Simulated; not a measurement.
# Pd6Tm2, PBE: a self-consistent calculation at fixed positions

Program: an electronic-structure code (development build), plane waves with its own PAW datasets. The cell matches entry 1537931 of the Crystallography Open Database, at 0.990 times its volume per atom.

## Input

Lengths are in Å, energies in eV and positions fractional. Keys for the starting density, mixing and convergence are left out.

```yaml
crystal:
  lattice:
    - [4.0303884, 0.0, 0.0]
    - [0.0, 8.06077679, 0.0]
    - [0.0, 0.0, 4.0303884]
  atoms:
    - { symbol: Pd, position: [0.0, 0.25, 0.5] }
    - { symbol: Pd, position: [0.0, 0.75, 0.5] }
    - { symbol: Pd, position: [0.5, 0.0, 0.5] }
    - { symbol: Pd, position: [0.5, 0.5, 0.5] }
    - { symbol: Pd, position: [0.5, 0.25, 0.0] }
    - { symbol: Pd, position: [0.5, 0.75, 0.0] }
    - { symbol: Tm, position: [0.0, 0.0, 0.0] }
    - { symbol: Tm, position: [0.0, 0.5, 0.0] }
kpoints:
  mp_grid: { grid: [5, 3, 5], shift: [0.0, 0.5, 0.0] }
magnetization:
  spin_polarized: true
scf:
  occupations: { method: fermi_dirac, width: 0.0291 }
hamiltonian:
  pseudopotentials: { kind: paw }
  xc: pbe
basis:
  ecutwfc: 420
```

## Result

- Free energy: -67665.5557 eV per cell, -8458.1945 eV per atom (its zero depends on the PAW datasets)
- Energy extrapolated to zero smearing: -67665.5304 eV per cell
- Valence electrons: 154
- k-points at the start of the run: 38 (the crystal's symmetry wasn't imposed)
- Spin: collinear
- Total spin moment of the cell: about 3.8 μB

Electrons near each atom are the smooth valence density's integral over a sphere (radii in Å: Pd 1.40, Tm 1.40). The spheres may overlap, only waves up to 11 Å⁻¹ are summed, and the values aren't ionic charges. The spin moments are the program's own, from other spheres that don't overlap.

| Atom | Electrons | Spin moment, μB |
|---|---|---|
| Pd 1 | 17.39 | 0.06 |
| Pd 2 | 17.39 | 0.06 |
| Pd 3 | 17.39 | 0.09 |
| Pd 4 | 17.39 | 0.09 |
| Pd 5 | 17.39 | 0.06 |
| Pd 6 | 17.39 | 0.06 |
| Tm 7 | 21.01 | 1.65 |
| Tm 8 | 21.01 | 1.65 |

Long-wave Fourier components of the smooth valence density, as its integral over the cell times exp(-iG·r), in electrons:

| h k l | d, Å | Re | Im |
|---|---|---|---|
| 0 0 1 | 4.030 | 8.20 | 0.00 |
| 1 0 0 | 4.030 | 8.20 | 0.00 |
| 0 2 0 | 4.030 | 8.19 | 0.00 |
| 1 0 1 | 2.850 | 8.09 | 0.00 |
| 1 0 -1 | 2.850 | 8.10 | 0.00 |
| 0 2 1 | 2.850 | 8.09 | 0.00 |
| 0 2 -1 | 2.850 | 8.09 | 0.00 |
| 1 2 0 | 2.850 | 8.09 | 0.00 |
| 1 -2 0 | 2.850 | 8.09 | 0.00 |
| 1 2 1 | 2.327 | 80.7 | 0.00 |
| 1 2 -1 | 2.327 | 80.7 | 0.00 |
| 1 -2 1 | 2.327 | 80.7 | 0.00 |
| 1 -2 -1 | 2.327 | 80.7 | 0.00 |
| 0 0 2 | 2.015 | 68.1 | 0.00 |

This state isn't known to be the ground state. An open f shell has many self-consistent states, and a run often ends in a higher one.
